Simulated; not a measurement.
# Ba2BiGaO6, PBE: a self-consistent calculation at fixed positions

Program: an electronic-structure code (development build), plane waves with its own PAW datasets. The cell is a known structure type with other elements put in, then strained and with its atoms displaced. It was generated, and needn't be a real material.

## Input

Lengths are in Å, energies in eV and positions fractional. Keys for the starting density, mixing and convergence are left out.

```yaml
crystal:
  lattice:
    - [-0.022278, 4.180396, 4.059722]
    - [4.024044, -0.077721, 4.115165]
    - [4.017809, 4.229604, -0.071486]
  atoms:
    - { symbol: Ba, position: [0.258474, 0.251319, 0.247978] }
    - { symbol: Ba, position: [0.742227, 0.749135, 0.748466] }
    - { symbol: Bi, position: [0.992491, 0.013104, 0.996848] }
    - { symbol: Ga, position: [0.506109, 0.506819, 0.495293] }
    - { symbol: O, position: [0.746066, 0.253082, 0.235035] }
    - { symbol: O, position: [0.24449, 0.756693, 0.237162] }
    - { symbol: O, position: [0.237619, 0.749414, 0.755467] }
    - { symbol: O, position: [0.738045, 0.261213, 0.757624] }
    - { symbol: O, position: [0.255018, 0.22365, 0.756185] }
    - { symbol: O, position: [0.76107, 0.757163, 0.251894] }
kpoints:
  mp_grid: { grid: [4, 4, 4], shift: [0.0, 0.5, 0.0] }
magnetization:
  spin_polarized: false
scf:
  occupations: { method: fermi_dirac }
  lower_state_search: "off"
hamiltonian:
  pseudopotentials: { kind: paw }
  xc: pbe
basis:
  ecutwfc: 420
```

## Result

- Free energy: -31486.3973 eV per cell, -3148.6397 eV per atom (its zero depends on the PAW datasets)
- Energy extrapolated to zero smearing: -31486.3868 eV per cell
- Valence electrons: 84
- k-points at the start of the run: 32
- Spin: not polarised

Electrons near each atom are the smooth valence density's integral over a sphere (radii in Å: Ba 1.40, Bi 1.40, Ga 1.40, O 0.95). The spheres may overlap, only waves up to 11 Å⁻¹ are summed, and the values aren't ionic charges.

| Atom | Electrons |
|---|---|
| Ba 1 | 7.39 |
| Ba 2 | 7.40 |
| Bi 3 | 13.65 |
| Ga 4 | 12.11 |
| O 5 | 5.76 |
| O 6 | 5.66 |
| O 7 | 5.70 |
| O 8 | 5.68 |
| O 9 | 5.72 |
| O 10 | 5.71 |

Long-wave Fourier components of the smooth valence density, as its integral over the cell times exp(-iG·r), in electrons:

| h k l | d, Å | Re | Im |
|---|---|---|---|
| 0 1 0 | 4.820 | 1.03 | -0.33 |
| 0 0 1 | 4.811 | 1.85 | -0.07 |
| 1 0 0 | 4.739 | -0.14 | 0.89 |
| 1 1 1 | 4.705 | 3.05 | 0.40 |
| 1 0 1 | 4.242 | 20.0 | -0.21 |
| 1 1 0 | 4.122 | 20.0 | -0.81 |
| 0 1 1 | 4.032 | 19.8 | -1.15 |
| 0 1 -1 | 3.002 | 14.5 | -1.99 |
| 1 -1 0 | 2.933 | 13.9 | -1.49 |
| 1 1 2 | 2.912 | 14.0 | -1.60 |
| 2 1 1 | 2.912 | 13.9 | 0.55 |
| 1 0 -1 | 2.888 | 13.7 | -0.11 |
| 1 2 1 | 2.876 | 13.8 | -2.86 |
| 1 -1 1 | 2.565 | -1.80 | 0.52 |

This state isn't known to be the ground state.
